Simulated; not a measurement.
# Tl2HgSnSb4, PBE: a self-consistent calculation at fixed positions

Program: an electronic-structure code (development build), plane waves with its own PAW datasets. The cell is a known structure type with other elements put in, at an estimated volume. It was generated, and needn't be a real material.

## Input

Lengths are in Å, energies in eV and positions fractional. Keys for the starting density, mixing and convergence are left out.

```yaml
crystal:
  lattice:
    - [-4.062335, 4.062335, 3.462443]
    - [4.062335, -4.062335, 3.462443]
    - [4.062335, 4.062335, -3.462443]
  atoms:
    - { symbol: Tl, position: [0.5, 0.0, 0.5] }
    - { symbol: Tl, position: [0.0, 0.5, 0.5] }
    - { symbol: Hg, position: [0.5, 0.5, 0.0] }
    - { symbol: Sn, position: [0.0, 0.0, 0.0] }
    - { symbol: Sb, position: [0.42321, 0.42321, 0.36514] }
    - { symbol: Sb, position: [0.57679, 0.94193, 0.0] }
    - { symbol: Sb, position: [0.05807, 0.05807, 0.63486] }
    - { symbol: Sb, position: [0.94193, 0.57679, 0.0] }
kpoints:
  mp_grid: { grid: [4, 4, 3], shift: [0.5, 0.5, 0.0] }
magnetization:
  spin_polarized: false
scf:
  occupations: { method: fermi_dirac }
  lower_state_search: "off"
hamiltonian:
  pseudopotentials: { kind: paw }
  xc: pbe
basis:
  ecutwfc: 420
```

## Result

- Free energy: -68661.6144 eV per cell, -8582.7018 eV per atom (its zero depends on the PAW datasets)
- Energy extrapolated to zero smearing: -68661.5244 eV per cell
- Valence electrons: 120
- k-points at the start of the run: 16
- Spin: not polarised

Electrons near each atom are the smooth valence density's integral over a sphere (radii in Å: Tl 1.40, Hg 1.40, Sn 1.40, Sb 1.40). The spheres may overlap, only waves up to 11 Å⁻¹ are summed, and the values aren't ionic charges.

| Atom | Electrons |
|---|---|
| Tl 1 | 11.21 |
| Tl 2 | 11.21 |
| Hg 3 | 18.72 |
| Sn 4 | 12.50 |
| Sb 5 | 13.08 |
| Sb 6 | 13.08 |
| Sb 7 | 13.08 |
| Sb 8 | 13.08 |

Long-wave Fourier components of the smooth valence density, as its integral over the cell times exp(-iG·r), in electrons:

| h k l | d, Å | Re | Im |
|---|---|---|---|
| 0 0 1 | 5.745 | 16.3 | 0.00 |
| 1 -1 0 | 5.745 | 16.3 | 0.00 |
| 0 1 0 | 5.270 | -4.34 | 0.00 |
| 0 1 -1 | 5.270 | -4.35 | 0.00 |
| 1 0 0 | 5.270 | -4.34 | 0.00 |
| 1 0 -1 | 5.270 | -4.35 | 0.00 |
| 1 -1 1 | 4.062 | 14.3 | 0.00 |
| 1 -1 -1 | 4.062 | 14.3 | 0.00 |
| 1 1 -1 | 3.462 | -0.41 | 0.00 |
| 0 1 1 | 3.217 | -5.14 | 25.5 |
| 0 1 -2 | 3.217 | -5.15 | 25.5 |
| 1 0 1 | 3.217 | -5.14 | 25.5 |
| 1 0 -2 | 3.217 | -5.15 | 25.5 |
| 1 -2 0 | 3.217 | -5.14 | 25.5 |

This state isn't known to be the ground state.
